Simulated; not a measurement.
# F5Be2K, PBE: a self-consistent calculation at fixed positions

Program: an electronic-structure code (development build), plane waves with its own PAW datasets. The cell is a known structure type with other elements put in, at an estimated volume, with no exact symmetry. It was generated, and needn't be a real material.

## Input

Lengths are in Å, energies in eV and positions fractional. Keys for the starting density, mixing and convergence are left out.

```yaml
crystal:
  lattice:
    - [3.871509, 2.285846, 0.0]
    - [3.907421, -2.285846, 0.0]
    - [0.104119, -0.033543, -5.964792]
  atoms:
    - { symbol: F, position: [0.323, 0.315, 0.2] }
    - { symbol: F, position: [0.584, 0.916, 0.475] }
    - { symbol: Be, position: [0.695, 0.605, 0.587] }
    - { symbol: F, position: [0.661, 0.673, 0.825] }
    - { symbol: F, position: [0.034, 0.366, 0.533] }
    - { symbol: Be, position: [0.36, 0.26, 0.437] }
    - { symbol: F, position: [0.47, 0.48, 0.53] }
    - { symbol: K, position: [0.0, 0.0, 0.0] }
kpoints:
  mp_grid: { grid: [5, 5, 3], shift: [0.5, 0.5, 0.5] }
magnetization:
  spin_polarized: false
scf:
  occupations: { method: methfessel_paxton, width: 0.021 }
  lower_state_search: "off"
hamiltonian:
  pseudopotentials: { kind: paw }
  xc: pbe
basis:
  ecutwfc: 420
```

## Result

- Free energy: -5774.6668 eV per cell, -721.8334 eV per atom (its zero depends on the PAW datasets)
- Energy extrapolated to zero smearing: -5774.6668 eV per cell
- Valence electrons: 48
- k-points at the start of the run: 38
- Spin: not polarised

Electrons near each atom are the smooth valence density's integral over a sphere (radii in Å: F 0.96, Be 1.31, K 1.40). The spheres may overlap, only waves up to 11 Å⁻¹ are summed, and the values aren't ionic charges.

| Atom | Electrons |
|---|---|
| F 1 | 6.81 |
| F 2 | 6.95 |
| Be 3 | 9.01 |
| F 4 | 6.81 |
| F 5 | 6.94 |
| Be 6 | 9.08 |
| F 7 | 6.94 |
| K 8 | 7.80 |

Long-wave Fourier components of the smooth valence density, as the integral over the cell of the density times exp(-iG·r), in electrons:

| h k l | d, Å | Re | Im |
|---|---|---|---|
| 0 0 1 | 5.965 | -9.32 | 1.34 |
| 0 1 0 | 3.955 | -4.82 | -2.78 |
| 1 0 0 | 3.928 | -6.06 | 0.47 |
| 1 1 0 | 3.889 | -7.13 | -2.55 |
| 0 1 1 | 3.317 | -0.20 | -0.11 |
| 1 0 1 | 3.287 | -0.18 | 0.59 |
| 1 1 1 | 3.284 | 17.9 | 2.78 |
| 0 1 -1 | 3.275 | 17.0 | 6.06 |
| 1 0 -1 | 3.275 | 17.7 | -0.66 |
| 1 1 -1 | 3.232 | -1.17 | -1.25 |
| 0 0 2 | 2.982 | 13.3 | -1.41 |
| 0 1 2 | 2.397 | -4.74 | 3.20 |
| 1 1 2 | 2.387 | 8.37 | -3.49 |
| 1 0 2 | 2.380 | -3.89 | -0.67 |

This state isn't known to be the ground state.
